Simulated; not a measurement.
# CaTiO3, HSE06: a self-consistent calculation at fixed positions

Program: an electronic-structure code (development build), plane waves with its own PAW datasets. The cell is strained, with displaced atoms. It was generated, and needn't be a real material.

## Input

Lengths are in Å, energies in eV and positions fractional. Keys for the starting density, mixing and convergence are left out.

```yaml
crystal:
  lattice:
    - [3.779057, -0.00956, 0.047543]
    - [-0.00956, 3.914881, 0.057855]
    - [0.047543, 0.057855, 4.001535]
  atoms:
    - { symbol: Ca, position: [0.983317, 0.976236, 0.011055] }
    - { symbol: Ti, position: [0.511765, 0.505561, 0.490062], spin: 1.0 }
    - { symbol: O, position: [0.989893, 0.498807, 0.495882] }
    - { symbol: O, position: [0.481437, 0.005349, 0.492789] }
    - { symbol: O, position: [0.506394, 0.49827, 0.992772] }
kpoints:
  mp_grid: { grid: [3, 3, 3], shift: [0, 0, 0] }
magnetization:
  spin_polarized: true
scf:
  occupations: { method: fermi_dirac }
hamiltonian:
  pseudopotentials: { kind: paw }
  xc: hse06
basis:
  ecutwfc: 420
```

## Result

The hybrid ran on the mesh above. Its free energy and density were then corrected to a 5×5×5 mesh, by adding the change that a PBE run showed between the two meshes.

- Free energy: -6026.5632 eV per cell, -1205.3126 eV per atom (its zero depends on the PAW datasets)
- Valence electrons: 40
- k-points at the start of the run: 14
- Spin: collinear, with every site's spin moment under 0.01 μB

Electrons near each atom are the smooth valence density's integral over a sphere (radii in Å: Ca 1.40, Ti 1.40, O 0.95). The spheres may overlap, only waves up to 11 Å⁻¹ are summed, and the values aren't ionic charges.

| Atom | Electrons |
|---|---|
| Ca 1 | 8.30 |
| Ti 2 | 12.08 |
| O 3 | 5.82 |
| O 4 | 5.76 |
| O 5 | 5.74 |

Long-wave Fourier components of the smooth valence density, as its integral over the cell times exp(-iG·r), in electrons:

| h k l | d, Å | Re | Im |
|---|---|---|---|
| 0 0 1 | 3.999 | -6.96 | -1.16 |
| 0 1 0 | 3.914 | -6.98 | 1.04 |
| 1 0 0 | 3.778 | -6.82 | 1.26 |
| 0 1 1 | 2.839 | 7.67 | 0.46 |
| 1 0 1 | 2.781 | 7.50 | 0.38 |
| 0 1 -1 | 2.757 | 7.35 | 0.90 |
| 1 -1 0 | 2.726 | 7.44 | -1.60 |
| 1 0 -1 | 2.713 | 7.24 | 0.49 |
| 1 1 0 | 2.711 | 7.18 | -0.22 |
| 1 1 1 | 2.284 | 9.47 | 1.93 |
| 1 -1 -1 | 2.255 | 9.41 | 0.81 |
| 1 -1 1 | 2.249 | 9.29 | 0.37 |
| 1 1 -1 | 2.205 | 8.99 | 2.25 |
| 0 0 2 | 2.000 | 17.4 | 0.81 |

This state isn't known to be the ground state. A hybrid can settle in a wrong state on a partly filled d or f shell, so these values are doubtful.
